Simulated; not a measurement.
# O20S4Pb8Hg, a composed functional: a self-consistent calculation at fixed positions

Program: an electronic-structure code (development build), plane waves with its own PAW datasets. The cell is a crystal's, with a point defect. It was generated, and needn't be a real material.

## Input

Lengths are in Å, energies in eV and positions fractional. Keys for the starting density, mixing and convergence are left out.

```yaml
crystal:
  lattice:
    - [4.143109, 3.021387, 6.6578]
    - [7.103549, -2.669763, 0.070978]
    - [3.237265, 5.661034, -6.425561]
  atoms:
    - { symbol: O, position: [0.12251, 0.887233, 0.129262] }
    - { symbol: O, position: [0.625484, 0.380308, 0.627104] }
    - { symbol: O, position: [0.370318, 0.639705, 0.365038] }
    - { symbol: O, position: [0.877601, 0.122005, 0.880635] }
    - { symbol: O, position: [0.003433, 0.425224, 0.709498] }
    - { symbol: O, position: [0.503576, 0.934814, 0.203488] }
    - { symbol: O, position: [0.501825, 0.058381, 0.794691] }
    - { symbol: O, position: [0.992459, 0.572399, 0.278415] }
    - { symbol: S, position: [0.084676, 0.580143, 0.752352] }
    - { symbol: S, position: [0.579989, 0.085244, 0.234969] }
    - { symbol: S, position: [0.401508, 0.9189, 0.73805] }
    - { symbol: S, position: [0.925804, 0.407795, 0.246529] }
    - { symbol: Pb, position: [0.399376, 0.659602, 0.137906] }
    - { symbol: Pb, position: [0.894761, 0.159661, 0.622444] }
    - { symbol: Pb, position: [0.091319, 0.852196, 0.377542] }
    - { symbol: Pb, position: [0.606454, 0.337429, 0.867947] }
    - { symbol: O, position: [0.272741, 0.939726, 0.839689] }
    - { symbol: O, position: [0.759688, 0.450218, 0.336784] }
    - { symbol: O, position: [0.236825, 0.569644, 0.662537] }
    - { symbol: O, position: [0.74259, 0.05519, 0.159442] }
    - { symbol: O, position: [0.150601, 0.568332, 0.923708] }
    - { symbol: O, position: [0.655634, 0.065303, 0.414367] }
    - { symbol: O, position: [0.060567, 0.231625, 0.290278] }
    - { symbol: O, position: [0.560091, 0.731921, 0.801528] }
    - { symbol: O, position: [0.35159, 0.930786, 0.595035] }
    - { symbol: O, position: [0.845129, 0.450623, 0.096147] }
    - { symbol: O, position: [0.443038, 0.27263, 0.198171] }
    - { symbol: O, position: [0.946544, 0.766767, 0.702425] }
    - { symbol: Pb, position: [0.123001, 0.167973, 0.031745] }
    - { symbol: Pb, position: [0.628923, 0.671389, 0.517055] }
    - { symbol: Pb, position: [0.362645, 0.323398, 0.481527] }
    - { symbol: Pb, position: [0.874701, 0.83237, 0.985142] }
    - { symbol: Hg, position: [0.190195, 0.168186, 0.746996] }
kpoints:
  mp_grid: { grid: [3, 3, 2], shift: [0.0, 0.5, 0.0] }
magnetization:
  spin_polarized: false
scf:
  occupations: { method: fermi_dirac }
  lower_state_search: "off"
hamiltonian:
  pseudopotentials: { kind: paw }
  xc: { exchange: r2scan, correlation: pbe }
total_charge: 2
basis:
  ecutwfc: 500
```

## Result

- Free energy: -124170.7757 eV per cell, -3762.7508 eV per atom (its zero depends on the PAW datasets)
- Energy extrapolated to zero smearing: -124170.7757 eV per cell
- Valence electrons: 274
- k-points at the start of the run: 10
- Spin: not polarised

Electrons near each atom are the smooth valence density's integral over a sphere (radii in Å: O 0.95, S 1.32, Pb 1.40, Hg 1.40). The spheres may overlap, only waves up to 11 Å⁻¹ are summed, and the values aren't ionic charges.

| Atom | Electrons |
|---|---|
| O 1 | 5.66 |
| O 2 | 5.64 |
| O 3 | 5.65 |
| O 4 | 5.65 |
| O 5 | 5.87 |
| O 6 | 5.88 |
| O 7 | 5.76 |
| O 8 | 5.83 |
| S 9 | 8.76 |
| S 10 | 8.90 |
| S 11 | 10.47 |
| S 12 | 9.91 |
| Pb 13 | 11.85 |
| Pb 14 | 11.86 |
| Pb 15 | 11.74 |
| Pb 16 | 11.81 |
| O 17 | 6.22 |
| O 18 | 5.69 |
| O 19 | 5.75 |
| O 20 | 5.79 |
| O 21 | 5.80 |
| O 22 | 5.74 |
| O 23 | 6.09 |
| O 24 | 5.85 |
| O 25 | 6.25 |
| O 26 | 6.09 |
| O 27 | 5.97 |
| O 28 | 5.96 |
| Pb 29 | 11.86 |
| Pb 30 | 11.73 |
| Pb 31 | 11.65 |
| Pb 32 | 11.75 |
| Hg 33 | 19.85 |

Long-wave Fourier components of the smooth valence density, as its integral over the cell times exp(-iG·r), in electrons:

| h k l | d, Å | Re | Im |
|---|---|---|---|
| 0 0 1 | 8.900 | 0.50 | 15.7 |
| 1 0 0 | 7.720 | 8.34 | -16.1 |
| 0 1 0 | 7.021 | 11.2 | -14.7 |
| 1 0 -1 | 6.552 | 3.85 | -3.73 |
| 1 1 0 | 6.516 | 7.65 | -15.4 |
| 0 1 1 | 6.048 | 29.1 | 8.58 |
| 1 0 1 | 5.307 | 25.7 | 5.02 |
| 1 1 -1 | 5.297 | -12.3 | 11.3 |
| 1 1 1 | 5.219 | 11.6 | -8.15 |
| 0 1 -1 | 5.098 | -2.67 | -8.08 |
| 0 0 2 | 4.450 | -29.9 | -5.74 |
| 1 -1 0 | 4.447 | 1.50 | -1.85 |
| 1 -1 -1 | 4.406 | -4.35 | -11.8 |
| 1 0 -2 | 4.262 | -1.15 | 17.2 |

This state isn't known to be the ground state.
